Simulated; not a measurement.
# Au2Cs4Se4, r2SCAN: a self-consistent calculation at fixed positions

Program: an electronic-structure code (development build), plane waves with its own PAW datasets. The cell is a known structure type with other elements put in, at an estimated volume. It was generated, and needn't be a real material.

## Input

Lengths are in Å, energies in eV and positions fractional. Keys for the starting density, mixing and convergence are left out.

```yaml
crystal:
  lattice:
    - [8.078999, 0.0, 0.0]
    - [0.0, 10.196542, 0.0]
    - [0.0, 0.0, 4.650244]
  atoms:
    - { symbol: Au, position: [0.5, 0.5, 0.0] }
    - { symbol: Au, position: [0.0, 0.0, 0.0] }
    - { symbol: Cs, position: [0.39222, 0.83311, 0.5] }
    - { symbol: Cs, position: [0.60778, 0.16689, 0.5] }
    - { symbol: Cs, position: [0.89222, 0.66689, 0.5] }
    - { symbol: Cs, position: [0.10778, 0.33311, 0.5] }
    - { symbol: Se, position: [0.23025, 0.59445, 0.0] }
    - { symbol: Se, position: [0.76975, 0.40555, 0.0] }
    - { symbol: Se, position: [0.73025, 0.90555, 0.0] }
    - { symbol: Se, position: [0.26975, 0.09445, 0.0] }
kpoints:
  mp_grid: { grid: [3, 2, 4], shift: [0.0, 0.0, 0.5] }
magnetization:
  spin_polarized: false
scf:
  occupations: { method: fermi_dirac, width: 0.0233 }
  lower_state_search: "off"
hamiltonian:
  pseudopotentials: { kind: paw }
  xc: r2scan
basis:
  ecutwfc: 500
```

## Result

- Free energy: -70991.7922 eV per cell, -7099.1792 eV per atom (its zero depends on the PAW datasets)
- Energy extrapolated to zero smearing: -70991.7677 eV per cell
- Valence electrons: 138
- k-points at the start of the run: 8
- Spin: not polarised

Electrons near each atom are the smooth valence density's integral over a sphere (radii in Å: Au 1.40, Cs 1.40, Se 1.40). The spheres may overlap, only waves up to 11 Å⁻¹ are summed, and the values aren't ionic charges.

| Atom | Electrons |
|---|---|
| Au 1 | 17.90 |
| Au 2 | 17.90 |
| Cs 3 | 6.70 |
| Cs 4 | 6.70 |
| Cs 5 | 6.70 |
| Cs 6 | 6.70 |
| Se 7 | 15.04 |
| Se 8 | 15.04 |
| Se 9 | 15.04 |
| Se 10 | 15.04 |

Long-wave Fourier components of the smooth valence density, as its integral over the cell times exp(-iG·r), in electrons:

| h k l | d, Å | Re | Im |
|---|---|---|---|
| 1 1 0 | 6.332 | 17.3 | 0.00 |
| 1 -1 0 | 6.332 | 17.3 | 0.00 |
| 0 2 0 | 5.098 | 40.9 | 0.00 |
| 0 0 1 | 4.650 | 63.0 | 0.00 |
| 1 2 0 | 4.312 | -37.5 | 0.00 |
| 1 -2 0 | 4.312 | 37.5 | 0.00 |
| 2 0 0 | 4.040 | -17.0 | 0.00 |
| 2 1 0 | 3.756 | -7.84 | 0.00 |
| 2 -1 0 | 3.756 | 7.84 | 0.00 |
| 1 1 1 | 3.748 | 29.1 | 0.00 |
| 1 1 -1 | 3.748 | 29.1 | 0.00 |
| 1 -1 1 | 3.748 | 29.1 | 0.00 |
| 1 -1 -1 | 3.748 | 29.1 | 0.00 |
| 0 2 1 | 3.436 | 51.2 | 0.00 |

This state isn't known to be the ground state.
